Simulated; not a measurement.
# Br4S4, BLYP with spin-orbit coupling: a self-consistent calculation at fixed positions

Program: an electronic-structure code (development build), plane waves with its own PAW datasets. The cell is a known structure type with other elements put in, at an estimated volume. It was generated, and needn't be a real material.

## Input

Lengths are in Å, energies in eV and positions fractional. Keys for the starting density, mixing and convergence are left out.

```yaml
crystal:
  lattice:
    - [-13.616389, 0.0, 0.0]
    - [0.0, -3.26352, 2.569103]
    - [0.0, 3.26352, 2.569103]
  atoms:
    - { symbol: Br, position: [0.83361, 0.9389, 0.0611] }
    - { symbol: Br, position: [0.16639, 0.0611, 0.9389] }
    - { symbol: Br, position: [0.66639, 0.4389, 0.5611] }
    - { symbol: Br, position: [0.33361, 0.5611, 0.4389] }
    - { symbol: S, position: [0.94816, 0.1849, 0.4403] }
    - { symbol: S, position: [0.05184, 0.4403, 0.1849] }
    - { symbol: S, position: [0.55184, 0.6849, 0.9403] }
    - { symbol: S, position: [0.44816, 0.9403, 0.6849] }
kpoints:
  mp_grid: { grid: [2, 5, 5], shift: [0.5, 0.0, 0.0] }
magnetization:
  noncollinear: true
  spin_orbit: true
scf:
  occupations: { method: fermi_dirac }
hamiltonian:
  pseudopotentials: { kind: paw_fr }
  xc: blyp
basis:
  ecutwfc: 420
```

## Result

- Free energy: -14806.2652 eV per cell, -1850.7831 eV per atom (its zero depends on the PAW datasets)
- Energy extrapolated to zero smearing: -14806.2650 eV per cell
- Valence electrons: 52
- k-points at the start of the run: 9
- Spin: spinor wavefunctions, with every site's spin moment under 0.01 μB

Electrons near each atom are the smooth valence density's integral over a sphere (radii in Å: Br 1.40, S 1.32). The spheres may overlap, only waves up to 11 Å⁻¹ are summed, and the values aren't ionic charges.

| Atom | Electrons |
|---|---|
| Br 1 | 6.02 |
| Br 2 | 6.02 |
| Br 3 | 6.02 |
| Br 4 | 6.02 |
| S 5 | 5.18 |
| S 6 | 5.18 |
| S 7 | 5.18 |
| S 8 | 5.18 |

Long-wave Fourier components of the smooth valence density, as its integral over the cell times exp(-iG·r), in electrons:

| h k l | d, Å | Re | Im |
|---|---|---|---|
| 2 0 0 | 6.808 | 4.36 | 0.00 |
| 1 0 1 | 3.871 | 3.87 | -8.45 |
| 1 0 -1 | 3.871 | 3.87 | 8.45 |
| 1 1 0 | 3.871 | 3.87 | -8.45 |
| 1 -1 0 | 3.871 | 3.87 | 8.45 |
| 2 0 1 | 3.473 | 2.49 | -4.78 |
| 2 0 -1 | 3.473 | -2.49 | -4.78 |
| 2 1 0 | 3.473 | -2.49 | 4.78 |
| 2 -1 0 | 3.473 | 2.49 | 4.78 |
| 4 0 0 | 3.404 | -3.81 | 0.00 |
| 0 1 -1 | 3.264 | 8.77 | 0.00 |
| 1 1 -1 | 3.174 | -10.8 | 0.00 |
| 1 -1 1 | 3.174 | 10.8 | 0.00 |
| 3 0 1 | 3.017 | -12.0 | -3.59 |

This state isn't known to be the ground state.
